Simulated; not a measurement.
# Al3Pr3Ho3, PBE: a self-consistent calculation at fixed positions

Program: an electronic-structure code (development build), plane waves with its own PAW datasets. The cell is a known structure type with other elements put in, then strained and with its atoms displaced. It was generated, and needn't be a real material.

## Input

Lengths are in Å, energies in eV and positions fractional. Keys for the starting density, mixing and convergence are left out.

```yaml
crystal:
  lattice:
    - [3.767153, 6.757959, -0.03719]
    - [-3.803965, 6.779212, 0.046779]
    - [-0.04923, 0.003246, 4.447852]
  atoms:
    - { symbol: Al, position: [0.225563, 0.783245, 0.448526] }
    - { symbol: Al, position: [0.760746, 0.012799, 0.442668] }
    - { symbol: Al, position: [0.034509, 0.182775, 0.469864] }
    - { symbol: Pr, position: [0.578467, 0.398616, 0.014146] }
    - { symbol: Pr, position: [0.410847, 0.021718, 0.009311] }
    - { symbol: Pr, position: [0.976738, 0.611458, 0.006449] }
    - { symbol: Ho, position: [0.355877, 0.322509, 0.484991] }
    - { symbol: Ho, position: [0.686485, 0.624759, 0.491958] }
    - { symbol: Ho, position: [0.015687, 0.98489, 0.999068] }
kpoints:
  mp_grid: { grid: [3, 3, 4], shift: [0.5, 0.0, 0.0] }
magnetization:
  spin_polarized: false
scf:
  occupations: { method: fermi_dirac }
  lower_state_search: "off"
hamiltonian:
  pseudopotentials: { kind: paw }
  xc: pbe
basis:
  ecutwfc: 420
```

## Result

- Free energy: -56365.1921 eV per cell, -6262.7991 eV per atom (its zero depends on the PAW datasets)
- Energy extrapolated to zero smearing: -56363.8473 eV per cell
- Valence electrons: 111
- k-points at the start of the run: 19
- Spin: not polarised

Electrons near each atom are the smooth valence density's integral over a sphere (radii in Å: Al 1.40, Pr 1.40, Ho 1.40). The spheres may overlap, only waves up to 11 Å⁻¹ are summed, and the values aren't ionic charges.

| Atom | Electrons |
|---|---|
| Al 1 | 2.17 |
| Al 2 | 2.11 |
| Al 3 | 2.14 |
| Pr 4 | 10.56 |
| Pr 5 | 10.51 |
| Pr 6 | 10.52 |
| Ho 7 | 19.22 |
| Ho 8 | 19.11 |
| Ho 9 | 19.36 |

Long-wave Fourier components of the smooth valence density, as its integral over the cell times exp(-iG·r), in electrons:

| h k l | d, Å | Re | Im |
|---|---|---|---|
| 1 1 0 | 6.769 | -1.66 | 2.16 |
| 0 1 0 | 6.622 | -5.43 | -2.82 |
| 1 0 0 | 6.591 | -5.44 | 1.14 |
| 0 0 1 | 4.447 | 4.75 | -5.37 |
| 1 2 0 | 3.885 | 35.4 | -5.49 |
| 2 1 0 | 3.867 | 35.9 | 4.87 |
| 1 -1 0 | 3.785 | 37.2 | -27.5 |
| 0 1 1 | 3.727 | 26.3 | 4.87 |
| 1 1 1 | 3.719 | 21.8 | 2.87 |
| 1 0 -1 | 3.719 | 24.6 | -4.43 |
| 1 1 -1 | 3.714 | 20.1 | 1.82 |
| 0 1 -1 | 3.658 | 28.0 | 2.80 |
| 1 0 1 | 3.655 | 23.8 | -1.18 |
| 2 2 0 | 3.384 | 7.75 | -0.67 |

This state isn't known to be the ground state.
